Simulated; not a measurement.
# I4Tl2Ag2, RPBE: a self-consistent calculation at fixed positions

Program: an electronic-structure code (development build), plane waves with its own PAW datasets. The cell is strained, with displaced atoms. It was generated, and needn't be a real material.

## Input

Lengths are in Å, energies in eV and positions fractional. Keys for the starting density, mixing and convergence are left out.

```yaml
crystal:
  lattice:
    - [-4.032369, 3.963769, 3.734001]
    - [4.036492, -4.048642, 3.830898]
    - [4.153632, 4.169905, -3.826409]
  atoms:
    - { symbol: I, position: [0.647164, 0.163412, 0.87714] }
    - { symbol: I, position: [0.148923, 0.287741, 0.478339] }
    - { symbol: I, position: [0.284102, 0.796542, 0.119647] }
    - { symbol: I, position: [0.814717, 0.692593, 0.503704] }
    - { symbol: Tl, position: [0.238821, 0.247977, 0.99306] }
    - { symbol: Tl, position: [0.748438, 0.73124, 0.023776] }
    - { symbol: Ag, position: [0.227208, 0.713654, 0.440965] }
    - { symbol: Ag, position: [0.722928, 0.259295, 0.483573] }
kpoints:
  mp_grid: { grid: [4, 3, 3], shift: [0.5, 0.0, 0.0] }
magnetization:
  spin_polarized: false
scf:
  occupations: { method: fermi_dirac, width: 0.1275 }
  lower_state_search: "off"
hamiltonian:
  pseudopotentials: { kind: paw }
  xc: rpbe
basis:
  ecutwfc: 420
```

## Result

- Free energy: -68206.3712 eV per cell, -8525.7964 eV per atom (its zero depends on the PAW datasets)
- Energy extrapolated to zero smearing: -68206.3711 eV per cell
- Valence electrons: 132
- k-points at the start of the run: 18
- Spin: not polarised

Electrons near each atom are the smooth valence density's integral over a sphere (radii in Å: I 1.40, Tl 1.40, Ag 1.40). The spheres may overlap, only waves up to 11 Å⁻¹ are summed, and the values aren't ionic charges.

| Atom | Electrons |
|---|---|
| I 1 | 15.10 |
| I 2 | 15.12 |
| I 3 | 15.16 |
| I 4 | 15.13 |
| Tl 5 | 11.16 |
| Tl 6 | 11.17 |
| Ag 7 | 18.02 |
| Ag 8 | 17.94 |

Long-wave Fourier components of the smooth valence density, as its integral over the cell times exp(-iG·r), in electrons:

| h k l | d, Å | Re | Im |
|---|---|---|---|
| 0 0 1 | 5.856 | -19.2 | -10.4 |
| 1 -1 0 | 5.685 | -21.1 | -4.46 |
| 0 1 -1 | 5.601 | -1.77 | -1.51 |
| 0 1 0 | 5.560 | -2.72 | 0.42 |
| 1 0 -1 | 5.551 | 0.40 | 0.75 |
| 1 0 0 | 5.476 | 2.66 | -0.95 |
| 1 -1 -1 | 4.094 | 9.35 | -5.64 |
| 1 -1 1 | 4.065 | 12.7 | 4.26 |
| 1 1 -1 | 3.782 | 0.70 | 7.90 |
| 0 1 -2 | 3.339 | -29.9 | -3.50 |
| 1 0 -2 | 3.336 | 17.4 | 5.85 |
| 0 1 1 | 3.313 | 32.5 | 5.66 |
| 1 0 1 | 3.287 | -33.0 | -7.90 |
| 1 -2 1 | 3.276 | 20.1 | 0.26 |

This state isn't known to be the ground state.
